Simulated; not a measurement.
# B2ErCo2, PBE: a self-consistent calculation at fixed positions

Program: an electronic-structure code (development build), plane waves with its own PAW datasets. The cell matches entry 1510992 of the Crystallography Open Database, at 0.973 times its volume per atom.

## Input

Lengths are in Å, energies in eV and positions fractional. Keys for the starting density, mixing and convergence are left out.

```yaml
crystal:
  lattice:
    - [-1.75614799, 1.75614799, 4.53824307]
    - [1.75614799, -1.75614799, 4.53824307]
    - [1.75614799, 1.75614799, -4.53824307]
  atoms:
    - { symbol: B, position: [0.375, 0.375, 0.0] }
    - { symbol: B, position: [0.625, 0.625, 0.0] }
    - { symbol: Er, position: [0.0, 0.0, 0.0] }
    - { symbol: Co, position: [0.75, 0.25, 0.5] }
    - { symbol: Co, position: [0.25, 0.75, 0.5] }
kpoints:
  mp_grid: { grid: [6, 6, 7], shift: [0.0, 0.0, 0.0] }
magnetization:
  spin_polarized: true
scf:
  occupations: { method: fermi_dirac }
hamiltonian:
  pseudopotentials: { kind: paw }
  xc: pbe
basis:
  ecutwfc: 420
```

## Result

- Free energy: -22653.7236 eV per cell, -4530.7447 eV per atom (its zero depends on the PAW datasets)
- Energy extrapolated to zero smearing: -22653.6422 eV per cell
- Valence electrons: 62
- k-points at the start of the run: 128 (the crystal's symmetry wasn't imposed)
- Spin: collinear
- Total spin moment of the cell: about 2.8 μB

Electrons near each atom are the smooth valence density's integral over a sphere (radii in Å: B 1.15, Er 1.40, Co 1.39). The spheres may overlap, only waves up to 11 Å⁻¹ are summed, and the values aren't ionic charges. The spin moments are the program's own, from other spheres that don't overlap.

| Atom | Electrons | Spin moment, μB |
|---|---|---|
| B 1 | 2.92 | 0.00 |
| B 2 | 2.92 | 0.00 |
| Er 3 | 20.03 | 2.72 |
| Co 4 | 17.40 | 0.03 |
| Co 5 | 17.40 | 0.03 |

Long-wave Fourier components of the smooth valence density, as its integral over the cell times exp(-iG·r), in electrons:

| h k l | d, Å | Re | Im |
|---|---|---|---|
| 1 1 -1 | 4.538 | -11.7 | 0.00 |
| 1 0 -1 | 3.276 | 13.1 | 0.00 |
| 0 1 0 | 3.276 | 13.1 | 0.00 |
| 0 1 -1 | 3.276 | 13.1 | 0.00 |
| 1 0 0 | 3.276 | 13.1 | 0.00 |
| 0 0 1 | 2.484 | -8.07 | 0.00 |
| 1 -1 0 | 2.484 | -8.08 | 0.00 |
| 2 1 -2 | 2.292 | 12.8 | 0.00 |
| 1 2 -2 | 2.292 | 12.8 | 0.00 |
| 1 2 -1 | 2.292 | 12.8 | 0.00 |
| 2 1 -1 | 2.292 | 12.8 | 0.00 |
| 2 2 -2 | 2.269 | 31.0 | 0.00 |
| 0 2 -1 | 2.179 | 31.6 | 0.00 |
| 1 1 0 | 2.179 | 31.6 | 0.00 |

This state isn't known to be the ground state. An open f shell has many self-consistent states, and a run often ends in a higher one.
